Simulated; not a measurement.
# CdSe, PBE: a self-consistent calculation at fixed positions

Program: an electronic-structure code (development build), plane waves with its own PAW datasets. The cell is a known structure type with other elements put in, then strained and with its atoms displaced. It was generated, and needn't be a real material.

## Input

Lengths are in Å, energies in eV and positions fractional. Keys for the starting density, mixing and convergence are left out.

```yaml
crystal:
  lattice:
    - [0.027283, 3.015365, 2.955273]
    - [3.086713, -0.011833, 2.994389]
    - [3.056804, 3.024572, 0.018076]
  atoms:
    - { symbol: Cd, position: [0.025159, 0.974466, 0.001111] }
    - { symbol: Se, position: [0.272546, 0.238274, 0.23897] }
kpoints:
  mp_grid: { grid: [5, 5, 5], shift: [0.0, 0.0, 0.5] }
magnetization:
  spin_polarized: false
scf:
  occupations: { method: fermi_dirac }
  lower_state_search: "off"
hamiltonian:
  pseudopotentials: { kind: paw }
  xc: pbe
basis:
  ecutwfc: 420
```

## Result

- Free energy: -13724.7335 eV per cell, -6862.3667 eV per atom (its zero depends on the PAW datasets)
- Energy extrapolated to zero smearing: -13724.7335 eV per cell
- Valence electrons: 36
- k-points at the start of the run: 63
- Spin: not polarised

Electrons near each atom are the smooth valence density's integral over a sphere (radii in Å: Cd 1.40, Se 1.40). The spheres may overlap, only waves up to 11 Å⁻¹ are summed, and the values aren't ionic charges.

| Atom | Electrons |
|---|---|
| Cd 1 | 18.82 |
| Se 2 | 15.13 |

Long-wave Fourier components of the smooth valence density, as its integral over the cell times exp(-iG·r), in electrons:

| h k l | d, Å | Re | Im |
|---|---|---|---|
| 0 1 0 | 3.514 | 15.4 | -9.60 |
| 1 1 1 | 3.495 | 14.7 | 11.9 |
| 0 0 1 | 3.467 | 15.5 | -12.0 |
| 1 0 0 | 3.453 | 12.8 | -14.0 |
| 0 1 1 | 3.058 | 2.53 | 0.51 |
| 1 0 1 | 3.026 | 2.41 | -1.43 |
| 1 1 0 | 2.965 | 2.57 | 0.77 |
| 1 -1 0 | 2.152 | 17.7 | -4.94 |
| 1 1 2 | 2.150 | 18.4 | 0.47 |
| 1 2 1 | 2.149 | 18.2 | 2.19 |
| 0 1 -1 | 2.125 | 18.1 | 1.70 |
| 2 1 1 | 2.111 | 17.8 | -2.74 |
| 1 0 -1 | 2.109 | 17.8 | -3.19 |
| 0 2 1 | 1.848 | 6.38 | 9.53 |

This state isn't known to be the ground state.
